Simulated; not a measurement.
# Ga4Se2, r2SCAN: a self-consistent calculation at fixed positions

Program: an electronic-structure code (development build), plane waves with its own PAW datasets. The cell is a known structure type with other elements put in, then strained and with its atoms displaced. It was generated, and needn't be a real material.

## Input

Lengths are in Å, energies in eV and positions fractional. Keys for the starting density, mixing and convergence are left out.

```yaml
crystal:
  lattice:
    - [0.020892, 4.259595, 0.000691]
    - [6.915157, -2.09587, 0.004914]
    - [-0.003353, -0.000716, -4.435011]
  atoms:
    - { symbol: Ga, position: [0.197402, 0.395121, 0.497342] }
    - { symbol: Ga, position: [0.790651, 0.597581, 0.494856] }
    - { symbol: Se, position: [0.356455, 0.718809, 0.006183] }
    - { symbol: Se, position: [0.633528, 0.272779, 0.992385] }
    - { symbol: Ga, position: [0.503891, 0.008241, 0.498969] }
    - { symbol: Ga, position: [0.010876, 0.001645, 0.998847] }
kpoints:
  mp_grid: { grid: [5, 3, 4], shift: [0.0, 0.5, 0.0] }
magnetization:
  spin_polarized: false
scf:
  occupations: { method: fermi_dirac, width: 0.1025 }
  lower_state_search: "off"
hamiltonian:
  pseudopotentials: { kind: paw }
  xc: r2scan
basis:
  ecutwfc: 500
```

## Result

- Free energy: -26116.8608 eV per cell, -4352.8101 eV per atom (its zero depends on the PAW datasets)
- Energy extrapolated to zero smearing: -26116.8248 eV per cell
- Valence electrons: 84
- k-points at the start of the run: 31
- Spin: not polarised

Electrons near each atom are the smooth valence density's integral over a sphere (radii in Å: Ga 1.40, Se 1.40). The spheres may overlap, only waves up to 11 Å⁻¹ are summed, and the values aren't ionic charges.

| Atom | Electrons |
|---|---|
| Ga 1 | 11.80 |
| Ga 2 | 11.79 |
| Se 3 | 14.92 |
| Se 4 | 14.95 |
| Ga 5 | 11.69 |
| Ga 6 | 11.71 |

Long-wave Fourier components of the smooth valence density, as its integral over the cell times exp(-iG·r), in electrons:

| h k l | d, Å | Re | Im |
|---|---|---|---|
| 0 1 0 | 6.925 | -0.33 | -1.30 |
| 0 0 1 | 4.435 | 5.05 | -0.40 |
| 1 0 0 | 4.082 | -10.5 | -0.76 |
| 1 -1 0 | 4.060 | -9.54 | -0.85 |
| 0 1 -1 | 3.737 | 10.8 | 0.28 |
| 0 1 1 | 3.732 | 13.1 | 1.10 |
| 0 2 0 | 3.463 | 2.84 | -2.12 |
| 1 1 0 | 3.146 | 4.55 | 0.20 |
| 1 -2 0 | 3.115 | 3.99 | -1.44 |
| 1 0 -1 | 3.005 | -0.61 | -1.38 |
| 1 0 1 | 3.003 | -1.77 | -1.54 |
| 1 -1 1 | 2.995 | -1.46 | -0.52 |
| 1 -1 -1 | 2.994 | -2.66 | -0.36 |
| 0 2 -1 | 2.731 | -23.8 | -0.32 |

This state isn't known to be the ground state.
